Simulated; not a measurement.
# SrF3Co, HSE06: a self-consistent calculation at fixed positions

Program: an electronic-structure code (development build), plane waves with its own PAW datasets. The cell is a known structure type with other elements put in, at an estimated volume. It was generated, and needn't be a real material.

## Input

Lengths are in Å, energies in eV and positions fractional. Keys for the starting density, mixing and convergence are left out.

```yaml
crystal:
  lattice:
    - [4.01852061, 0.0, 0.0]
    - [0.0, 4.01852061, 0.0]
    - [0.0, 0.0, 4.01852061]
  atoms:
    - { symbol: Sr, position: [0.0, 0.0, 0.0] }
    - { symbol: F, position: [0.0, 0.5, 0.5] }
    - { symbol: F, position: [0.5, 0.0, 0.5] }
    - { symbol: F, position: [0.5, 0.5, 0.0] }
    - { symbol: Co, position: [0.5, 0.5, 0.5], spin: 2.1 }
  symmetry: { detect: false, time_reversal: true }
kpoints:
  mp_grid: { grid: [2, 2, 2], shift: [0, 0, 0] }
magnetization:
  spin_polarized: true
scf:
  occupations: { method: cold, width: 0.0387 }
hamiltonian:
  pseudopotentials: { kind: paw }
  xc: hse06
basis:
  ecutwfc: 420
```

## Result

The hybrid ran on the mesh above. Its free energy and density were then corrected to a 5×5×5 mesh, by adding the change that a PBE run showed between the two meshes.

- Free energy: -11099.7624 eV per cell, -2219.9525 eV per atom (its zero depends on the PAW datasets)
- Valence electrons: 48
- k-points at the start of the run: 8
- Spin: collinear
- Total spin moment of the cell: about 2.1 μB

Electrons near each atom are the smooth valence density's integral over a sphere (radii in Å: Sr 1.40, F 0.96, Co 1.39). The spheres may overlap, only waves up to 11 Å⁻¹ are summed, and the values aren't ionic charges. The spin moments are the program's own, from other spheres that don't overlap.

| Atom | Electrons | Spin moment, μB |
|---|---|---|
| Sr 1 | 7.84 | -0.01 |
| F 2 | 6.79 | 0.04 |
| F 3 | 6.79 | 0.04 |
| F 4 | 6.79 | 0.03 |
| Co 5 | 17.03 | 2.05 |

Long-wave Fourier components of the smooth valence density, as its integral over the cell times exp(-iG·r), in electrons:

| h k l | d, Å | Re | Im |
|---|---|---|---|
| 0 0 1 | 4.019 | -14.3 | 0.00 |
| 0 1 0 | 4.019 | -14.4 | 0.00 |
| 1 0 0 | 4.019 | -14.4 | 0.00 |
| 0 1 1 | 2.841 | 11.3 | 0.00 |
| 0 1 -1 | 2.841 | 11.3 | 0.00 |
| 1 0 1 | 2.841 | 11.3 | 0.00 |
| 1 0 -1 | 2.841 | 11.3 | 0.00 |
| 1 1 0 | 2.841 | 11.3 | 0.00 |
| 1 -1 0 | 2.841 | 11.3 | 0.00 |
| 1 1 1 | 2.320 | 6.16 | 0.00 |
| 1 1 -1 | 2.320 | 6.16 | 0.00 |
| 1 -1 1 | 2.320 | 6.16 | 0.00 |
| 1 -1 -1 | 2.320 | 6.16 | 0.00 |
| 0 0 2 | 2.009 | 24.1 | 0.00 |

This state isn't known to be the ground state. A hybrid can settle in a wrong state on a partly filled d or f shell, so these values are doubtful.
